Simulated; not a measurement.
# RuHg2Ti, PBE +U: a self-consistent calculation at fixed positions

Program: an electronic-structure code (development build), plane waves with its own PAW datasets. The cell is a known structure type with other elements put in, then strained and with its atoms displaced. It was generated, and needn't be a real material.

## Input

Lengths are in Å, energies in eV and positions fractional. Keys for the starting density, mixing and convergence are left out.

```yaml
crystal:
  lattice:
    - [3.990806, 0.008089, -0.002277]
    - [0.008089, 4.02849, 0.04945]
    - [-0.002227, 0.048378, 4.014255]
  atoms:
    - { symbol: Ru, position: [0.992785, 0.038692, 0.986289], spin: 2, spin_axis: [-0.71066, 0.01923, -0.70327] }
    - { symbol: Hg, position: [0.938995, 0.490296, 0.525233] }
    - { symbol: Hg, position: [0.536641, 0.006063, 0.434519] }
    - { symbol: Ti, position: [0.470178, 0.453519, 0.931237], spin: 1, spin_axis: [0.02613, 0.62529, 0.77995] }
kpoints:
  mp_grid: { grid: [5, 5, 5], shift: [0.5, 0.5, 0.0] }
magnetization:
  noncollinear: true
  spin_orbit: false
scf:
  occupations: { method: fermi_dirac }
hamiltonian:
  pseudopotentials: { kind: paw }
  xc: pbe
  hubbard:
    projectors: all-electron-ortho-atomic
    sites:
      - { species: Ru, l: d, u_eff: 2.18 }
      - { species: Ti, l: d, u_eff: 5.84 }
basis:
  ecutwfc: 420
```

## Result

- Free energy: -35996.5513 eV per cell, -8999.1378 eV per atom (its zero depends on the PAW datasets)
- Energy extrapolated to zero smearing: -35996.5273 eV per cell
- Valence electrons: 68
- k-points at the start of the run: 125
- Spin: spinor wavefunctions
- Total spin moment of the cell: about (0.2, 0.9, 1.2) μB

Electrons near each atom are the smooth valence density's integral over a sphere (radii in Å: Ru 1.40, Hg 1.40, Ti 1.40). The spheres may overlap, only waves up to 11 Å⁻¹ are summed, and the values aren't ionic charges. The spin moments are the program's own, under a smooth weight round each atom that overlaps its neighbours', so an atom can show some of a neighbour's spin and they needn't add up to the total.

| Atom | Electrons | Spin moment (x, y, z), μB |
|---|---|---|
| Ru 1 | 15.41 | -0.02, -0.11, -0.16 |
| Hg 2 | 19.07 | 0.01, 0.03, 0.04 |
| Hg 3 | 19.05 | 0.00, 0.02, 0.03 |
| Ti 4 | 11.09 | 0.15, 0.76, 1.07 |

Eigenvalues of the Hubbard occupation matrices (spin and orbital together):

- Ru 1 4d: 0.72 0.73 0.75 0.76 0.77 0.78 0.82 0.88 0.91 0.93
- Ti 4 3d: 0.07 0.10 0.10 0.11 0.12 0.13 0.14 0.16 0.89 0.95

Long-wave Fourier components of the smooth valence density, as its integral over the cell times exp(-iG·r), in electrons:

| h k l | d, Å | Re | Im |
|---|---|---|---|
| 0 1 0 | 4.028 | 3.31 | -6.99 |
| 0 0 1 | 4.013 | -8.78 | 1.09 |
| 1 0 0 | 3.991 | 2.71 | 8.00 |
| 0 1 1 | 2.878 | 4.73 | -11.8 |
| 1 1 0 | 2.841 | -6.99 | -0.58 |
| 1 0 -1 | 2.832 | 1.84 | -11.9 |
| 1 -1 0 | 2.829 | -7.15 | 0.37 |
| 1 0 1 | 2.828 | 3.58 | -3.31 |
| 0 1 -1 | 2.809 | 2.69 | 5.65 |
| 1 1 1 | 2.337 | 29.6 | 7.86 |
| 1 -1 -1 | 2.332 | 28.5 | -2.47 |
| 1 1 -1 | 2.301 | 27.6 | -2.32 |
| 1 -1 1 | 2.293 | 30.4 | 8.05 |
| 0 2 0 | 2.014 | 24.8 | 0.32 |

This state isn't known to be the ground state.
